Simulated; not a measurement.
# Sn2Ti2Pt2, PBE: a self-consistent calculation at fixed positions

Program: an electronic-structure code (development build), plane waves with its own PAW datasets. The cell is strained, with displaced atoms. It was generated, and needn't be a real material.

## Input

Lengths are in Å, energies in eV and positions fractional. Keys for the starting density, mixing and convergence are left out.

```yaml
crystal:
  lattice:
    - [-6.295189, 3.026564, 3.12745]
    - [3.179265, 0.017316, 3.173475]
    - [3.192056, 3.110963, 0.004525]
  atoms:
    - { symbol: Sn, position: [0.240939, 0.726272, 0.733534], spin: 0.0 }
    - { symbol: Sn, position: [0.758153, 0.261313, 0.229873], spin: 0.0 }
    - { symbol: Ti, position: [0.999012, 0.998007, 0.996601], spin: 1.0 }
    - { symbol: Ti, position: [0.485999, 0.507466, 0.503423], spin: 1.0 }
    - { symbol: Pt, position: [0.117146, 0.355899, 0.354724], spin: 0.0 }
    - { symbol: Pt, position: [0.622596, 0.868268, 0.839814], spin: 0.0 }
kpoints:
  mp_grid: { grid: [3, 5, 5], shift: [0.0, 0.0, 0.0] }
magnetization:
  spin_polarized: true
scf:
  occupations: { method: tetrahedron }
hamiltonian:
  pseudopotentials: { kind: paw }
  xc: pbe
basis:
  ecutwfc: 420
```

## Result

- Free energy: -42098.3461 eV per cell, -7016.3910 eV per atom (its zero depends on the PAW datasets)
- Valence electrons: 88
- k-points at the start of the run: 38
- Spin: collinear, with every site's spin moment under 0.01 μB

Electrons near each atom are the smooth valence density's integral over a sphere (radii in Å: Sn 1.40, Ti 1.40, Pt 1.40). The spheres may overlap, only waves up to 11 Å⁻¹ are summed, and the values aren't ionic charges.

| Atom | Electrons |
|---|---|
| Sn 1 | 12.43 |
| Sn 2 | 12.43 |
| Ti 3 | 10.81 |
| Ti 4 | 10.77 |
| Pt 5 | 17.26 |
| Pt 6 | 17.16 |

Long-wave Fourier components of the smooth valence density, as the integral over the cell of the density times exp(-iG·r), in electrons:

| h k l | d, Å | Re | Im |
|---|---|---|---|
| 1 0 0 | 7.173 | 1.77 | -0.45 |
| 1 -1 -1 | 3.833 | 1.33 | -2.27 |
| 0 1 0 | 3.812 | -1.34 | -0.23 |
| 0 0 1 | 3.757 | -0.77 | 1.09 |
| 0 1 1 | 3.645 | -8.49 | 21.3 |
| 1 0 -1 | 3.639 | 1.41 | 27.9 |
| 1 -1 0 | 3.618 | -1.08 | 27.0 |
| 2 0 0 | 3.587 | -0.68 | -23.6 |
| 2 -1 -1 | 3.166 | 9.36 | 3.51 |
| 1 1 0 | 3.161 | 9.27 | -1.42 |
| 1 0 1 | 3.085 | 9.53 | -1.93 |
| 2 0 -1 | 2.898 | -2.80 | 0.09 |
| 1 1 1 | 2.871 | -2.48 | -0.11 |
| 2 -1 0 | 2.853 | 0.29 | -1.59 |

This state isn't known to be the ground state.
